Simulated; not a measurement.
# AgCd2Au, a composed functional: a self-consistent calculation at fixed positions

Program: an electronic-structure code (development build), plane waves with its own PAW datasets. The cell matches entry 2310024 of the Crystallography Open Database, at 1.022 times its volume per atom.

## Input

Lengths are in Å, energies in eV and positions fractional. Keys for the starting density, mixing and convergence are left out.

```yaml
crystal:
  lattice:
    - [0.0, 3.34671851, 3.34671851]
    - [3.34671851, 0.0, 3.34671851]
    - [3.34671851, 3.34671851, 0.0]
  atoms:
    - { symbol: Ag, position: [0.0, 0.0, 0.0] }
    - { symbol: Cd, position: [0.25, 0.25, 0.25] }
    - { symbol: Cd, position: [0.75, 0.75, 0.75] }
    - { symbol: Au, position: [0.5, 0.5, 0.5] }
kpoints:
  mp_grid: { grid: [5, 5, 5], shift: [0.0, 0.0, 0.0] }
magnetization:
  spin_polarized: false
scf:
  occupations: { method: fermi_dirac }
  lower_state_search: "off"
hamiltonian:
  pseudopotentials: { kind: paw }
  xc: { exchange: rpbe, correlation: lyp }
basis:
  ecutwfc: 420
```

## Result

- Free energy: -37263.3919 eV per cell, -9315.8480 eV per atom (its zero depends on the PAW datasets)
- Energy extrapolated to zero smearing: -37263.3740 eV per cell
- Valence electrons: 78
- k-points at the start of the run: 10
- Spin: not polarised

Electrons near each atom are the smooth valence density's integral over a sphere (radii in Å: Ag 1.40, Cd 1.40, Au 1.40). The spheres may overlap, only waves up to 11 Å⁻¹ are summed, and the values aren't ionic charges.

| Atom | Electrons |
|---|---|
| Ag 1 | 18.10 |
| Cd 2 | 18.81 |
| Cd 3 | 18.81 |
| Au 4 | 17.89 |

Long-wave Fourier components of the smooth valence density, as the integral over the cell of the density times exp(-iG·r), in electrons:

| h k l | d, Å | Re | Im |
|---|---|---|---|
| 0 0 1 | 3.865 | 0.61 | 0.00 |
| 0 1 0 | 3.865 | 0.61 | 0.00 |
| 1 0 0 | 3.865 | 0.61 | 0.00 |
| 1 1 1 | 3.865 | 0.61 | 0.00 |
| 0 1 1 | 3.347 | -2.39 | 0.00 |
| 1 0 1 | 3.347 | -2.39 | 0.00 |
| 1 1 0 | 3.347 | -2.39 | 0.00 |
| 0 1 -1 | 2.366 | 41.5 | 0.00 |
| 1 0 -1 | 2.366 | 41.5 | 0.00 |
| 1 1 2 | 2.366 | 41.5 | 0.00 |
| 1 2 1 | 2.366 | 41.5 | 0.00 |
| 1 -1 0 | 2.366 | 41.5 | 0.00 |
| 2 1 1 | 2.366 | 41.5 | 0.00 |
| 0 1 2 | 2.018 | 1.33 | 0.00 |

This state isn't known to be the ground state.
